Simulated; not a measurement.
# BaAs2F8Zr, a composed functional: a self-consistent calculation at fixed positions

Program: an electronic-structure code (development build), plane waves with its own PAW datasets. The cell is a known structure type with other elements put in, at an estimated volume. It was generated, and needn't be a real material.

## Input

Lengths are in Å, energies in eV and positions fractional. Keys for the starting density, mixing and convergence are left out.

```yaml
crystal:
  lattice:
    - [5.62294, 0.0, 0.0]
    - [-2.81147, 4.86961, 0.0]
    - [0.0, 0.0, 8.428749]
  atoms:
    - { symbol: Ba, position: [0.0, 0.0, 0.0] }
    - { symbol: As, position: [0.3333, 0.6667, 0.732] }
    - { symbol: As, position: [0.6667, 0.3333, 0.268] }
    - { symbol: F, position: [0.3333, 0.6667, 0.9298] }
    - { symbol: F, position: [0.6667, 0.3333, 0.0702] }
    - { symbol: Zr, position: [0.0, 0.0, 0.5] }
    - { symbol: F, position: [0.1745, 0.349, 0.6655] }
    - { symbol: F, position: [0.651, 0.8255, 0.6655] }
    - { symbol: F, position: [0.1745, 0.8255, 0.6655] }
    - { symbol: F, position: [0.349, 0.1745, 0.3345] }
    - { symbol: F, position: [0.8255, 0.651, 0.3345] }
    - { symbol: F, position: [0.8255, 0.1745, 0.3345] }
kpoints:
  mp_grid: { grid: [4, 4, 2], shift: [0.0, 0.0, 0.5] }
magnetization:
  spin_polarized: false
scf:
  occupations: { method: fermi_dirac }
  lower_state_search: "off"
hamiltonian:
  pseudopotentials: { kind: paw }
  xc: { exchange: b88, correlation: vwn5 }
basis:
  ecutwfc: 420
```

## Result

- Free energy: -26630.2024 eV per cell, -2219.1835 eV per atom (its zero depends on the PAW datasets)
- Energy extrapolated to zero smearing: -26629.9795 eV per cell
- Valence electrons: 108
- k-points at the start of the run: 10
- Spin: not polarised

Electrons near each atom are the smooth valence density's integral over a sphere (radii in Å: Ba 1.40, As 1.40, F 0.96, Zr 1.40). The spheres may overlap, only waves up to 11 Å⁻¹ are summed, and the values aren't ionic charges.

| Atom | Electrons |
|---|---|
| Ba 1 | 7.37 |
| As 2 | 17.69 |
| As 3 | 17.69 |
| F 4 | 6.85 |
| F 5 | 6.85 |
| Zr 6 | 10.33 |
| F 7 | 6.92 |
| F 8 | 6.92 |
| F 9 | 6.92 |
| F 10 | 6.92 |
| F 11 | 6.92 |
| F 12 | 6.92 |

Long-wave Fourier components of the smooth valence density, as its integral over the cell times exp(-iG·r), in electrons:

| h k l | d, Å | Re | Im |
|---|---|---|---|
| 0 0 1 | 8.429 | -13.7 | 0.00 |
| 0 1 0 | 4.870 | 0.48 | 0.00 |
| 1 0 0 | 4.870 | 0.48 | 0.00 |
| 1 -1 0 | 4.870 | 0.47 | 0.00 |
| 0 1 1 | 4.216 | -44.0 | 0.00 |
| 0 1 -1 | 4.216 | 25.8 | 0.00 |
| 1 0 1 | 4.216 | 25.8 | 0.00 |
| 1 0 -1 | 4.216 | -44.0 | 0.00 |
| 1 -1 1 | 4.216 | -44.0 | 0.00 |
| 1 -1 -1 | 4.216 | 25.8 | 0.00 |
| 0 0 2 | 4.214 | -19.4 | 0.00 |
| 0 1 2 | 3.187 | 20.8 | 0.00 |
| 0 1 -2 | 3.187 | 8.95 | 0.00 |
| 1 0 2 | 3.187 | 8.95 | 0.00 |

This state isn't known to be the ground state.
